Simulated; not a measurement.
# Cs2Y2Cd2Se6, PBE: a self-consistent calculation at fixed positions

Program: an electronic-structure code (development build), plane waves with its own PAW datasets. The cell is disordered. It was generated, and needn't be a real material.

## Input

Lengths are in Å, energies in eV and positions fractional. Keys for the starting density, mixing and convergence are left out.

```yaml
crystal:
  lattice:
    - [7.570507, 0.697568, 0.735058]
    - [0.764988, 7.167838, -0.425928]
    - [-1.4286, 0.369278, 7.323729]
  atoms:
    - { symbol: Cs, position: [0.380103, 0.340139, 0.956982] }
    - { symbol: Cs, position: [0.239223, 0.821806, 0.322912] }
    - { symbol: "Y", position: [0.741703, 0.669867, 0.934461] }
    - { symbol: "Y", position: [0.997912, 0.238404, 0.610496] }
    - { symbol: Cd, position: [0.019132, 0.428194, 0.234819] }
    - { symbol: Cd, position: [0.502303, 0.184748, 0.405195] }
    - { symbol: Se, position: [0.842903, 0.221468, 0.97795] }
    - { symbol: Se, position: [0.771777, 0.856701, 0.323344] }
    - { symbol: Se, position: [0.685757, 0.032866, 0.718785] }
    - { symbol: Se, position: [0.080432, 0.905417, 0.878953] }
    - { symbol: Se, position: [0.651928, 0.520263, 0.289468] }
    - { symbol: Se, position: [0.5358, 0.518091, 0.604796] }
kpoints:
  mp_grid: { grid: [3, 3, 3], shift: [0.5, 0.5, 0.0] }
magnetization:
  spin_polarized: false
scf:
  occupations: { method: fermi_dirac }
  lower_state_search: "off"
hamiltonian:
  pseudopotentials: { kind: paw }
  xc: pbe
basis:
  ecutwfc: 420
```

## Result

- Free energy: -68366.3209 eV per cell, -5697.1934 eV per atom (its zero depends on the PAW datasets)
- Energy extrapolated to zero smearing: -68366.2083 eV per cell
- Valence electrons: 176
- k-points at the start of the run: 14
- Spin: not polarised

Electrons near each atom are the smooth valence density's integral over a sphere (radii in Å: Cs 1.40, Y 1.40, Cd 1.40, Se 1.40). The spheres may overlap, only waves up to 11 Å⁻¹ are summed, and the values aren't ionic charges.

| Atom | Electrons |
|---|---|
| Cs 1 | 6.70 |
| Cs 2 | 6.70 |
| Y 3 | 8.69 |
| Y 4 | 8.65 |
| Cd 5 | 18.72 |
| Cd 6 | 18.63 |
| Se 7 | 14.88 |
| Se 8 | 14.83 |
| Se 9 | 14.93 |
| Se 10 | 14.85 |
| Se 11 | 14.94 |
| Se 12 | 14.94 |

Long-wave Fourier components of the smooth valence density, as its integral over the cell times exp(-iG·r), in electrons:

| h k l | d, Å | Re | Im |
|---|---|---|---|
| 1 0 0 | 7.471 | -1.84 | 44.5 |
| 0 0 1 | 7.440 | -7.83 | -15.5 |
| 0 1 0 | 7.089 | -4.43 | -19.6 |
| 1 1 0 | 5.707 | 9.61 | 4.35 |
| 1 0 -1 | 5.516 | 32.4 | 0.57 |
| 0 1 -1 | 5.163 | 1.44 | -22.2 |
| 0 1 1 | 5.102 | 4.98 | 29.7 |
| 1 0 1 | 5.057 | 36.7 | -3.87 |
| 1 -1 0 | 4.718 | 9.78 | -2.39 |
| 1 1 -1 | 4.704 | 16.0 | -40.9 |
| 1 1 1 | 4.370 | 2.82 | 20.4 |
| 1 -1 -1 | 4.071 | 5.56 | -6.17 |
| 1 -1 1 | 3.903 | -15.2 | 12.7 |
| 2 0 0 | 3.735 | 14.4 | -22.5 |

This state isn't known to be the ground state.
